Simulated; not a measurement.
# Sn2Se6Lu4, r2SCAN: a self-consistent calculation at fixed positions

Program: an electronic-structure code (development build), plane waves with its own PAW datasets. The cell is a slab in vacuum. It was generated, and needn't be a real material.

## Input

Lengths are in Å, energies in eV and positions fractional. Keys for the starting density, mixing and convergence are left out.

```yaml
crystal:
  lattice:
    - [7.694314, 0.0, 0.0]
    - [3.319439, -7.626434, 0.0]
    - [0.0, 0.0, 22.24703149]
  atoms:
    - { symbol: Sn, position: [0.133278, 0.80443, 0.39322227] }
    - { symbol: Sn, position: [0.111038, 0.13886, 0.53282977] }
    - { symbol: Se, position: [0.930712, 0.481686, 0.55761567] }
    - { symbol: Se, position: [0.962861, 0.1655, 0.42256062] }
    - { symbol: Se, position: [0.409463, 0.590981, 0.46474639] }
    - { symbol: Se, position: [0.010063, 0.927963, 0.60716361] }
    - { symbol: Se, position: [0.830164, 0.742403, 0.38207345] }
    - { symbol: Se, position: [0.484054, 0.058344, 0.5231714] }
    - { symbol: Lu, position: [0.235768, 0.571339, 0.57042671] }
    - { symbol: Lu, position: [0.536041, 0.257845, 0.42902518] }
    - { symbol: Lu, position: [0.615217, 0.760746, 0.47630853] }
    - { symbol: Lu, position: [0.643136, 0.07308, 0.61792655] }
kpoints:
  mp_grid: { grid: [3, 3, 1], shift: [0.0, 0.5, 0.0] }
magnetization:
  spin_polarized: false
scf:
  occupations: { method: fermi_dirac }
  lower_state_search: "off"
hamiltonian:
  pseudopotentials: { kind: paw }
  xc: r2scan
efield:
  axis: 3
  dipole_correction: true
basis:
  ecutwfc: 500
```

## Result

- Free energy: -103925.1505 eV per cell, -8660.4292 eV per atom (its zero depends on the PAW datasets)
- Energy extrapolated to zero smearing: -103924.9892 eV per cell
- Valence electrons: 224
- k-points at the start of the run: 5
- Spin: not polarised

Electrons near each atom are the smooth valence density's integral over a sphere (radii in Å: Sn 1.40, Se 1.40, Lu 1.40). The spheres may overlap, only waves up to 11 Å⁻¹ are summed, and the values aren't ionic charges.

| Atom | Electrons |
|---|---|
| Sn 1 | 12.13 |
| Sn 2 | 12.22 |
| Se 3 | 15.03 |
| Se 4 | 14.96 |
| Se 5 | 15.35 |
| Se 6 | 15.12 |
| Se 7 | 15.05 |
| Se 8 | 15.42 |
| Lu 9 | 22.67 |
| Lu 10 | 22.70 |
| Lu 11 | 22.98 |
| Lu 12 | 22.85 |

Long-wave Fourier components of the smooth valence density, as its integral over the cell times exp(-iG·r), in electrons:

| h k l | d, Å | Re | Im |
|---|---|---|---|
| 0 0 1 | 22.247 | -196 | 3.38 |
| 0 0 2 | 11.123 | 125 | -4.18 |
| 0 1 0 | 7.626 | 19.3 | 11.6 |
| 0 0 3 | 7.416 | -40.8 | 1.52 |
| 0 1 1 | 7.214 | -3.72 | 0.04 |
| 0 1 -1 | 7.214 | -21.0 | -18.0 |
| 1 0 0 | 7.055 | -10.7 | 10.7 |
| 1 0 1 | 6.725 | 19.4 | -2.80 |
| 1 0 -1 | 6.725 | 8.73 | -9.12 |
| 1 1 0 | 6.674 | 2.98 | 38.9 |
| 1 1 1 | 6.393 | -13.9 | -31.1 |
| 1 1 -1 | 6.393 | 12.9 | -23.1 |
| 0 1 2 | 6.290 | -14.4 | -7.65 |
| 0 1 -2 | 6.290 | 6.29 | 13.9 |

This state isn't known to be the ground state.
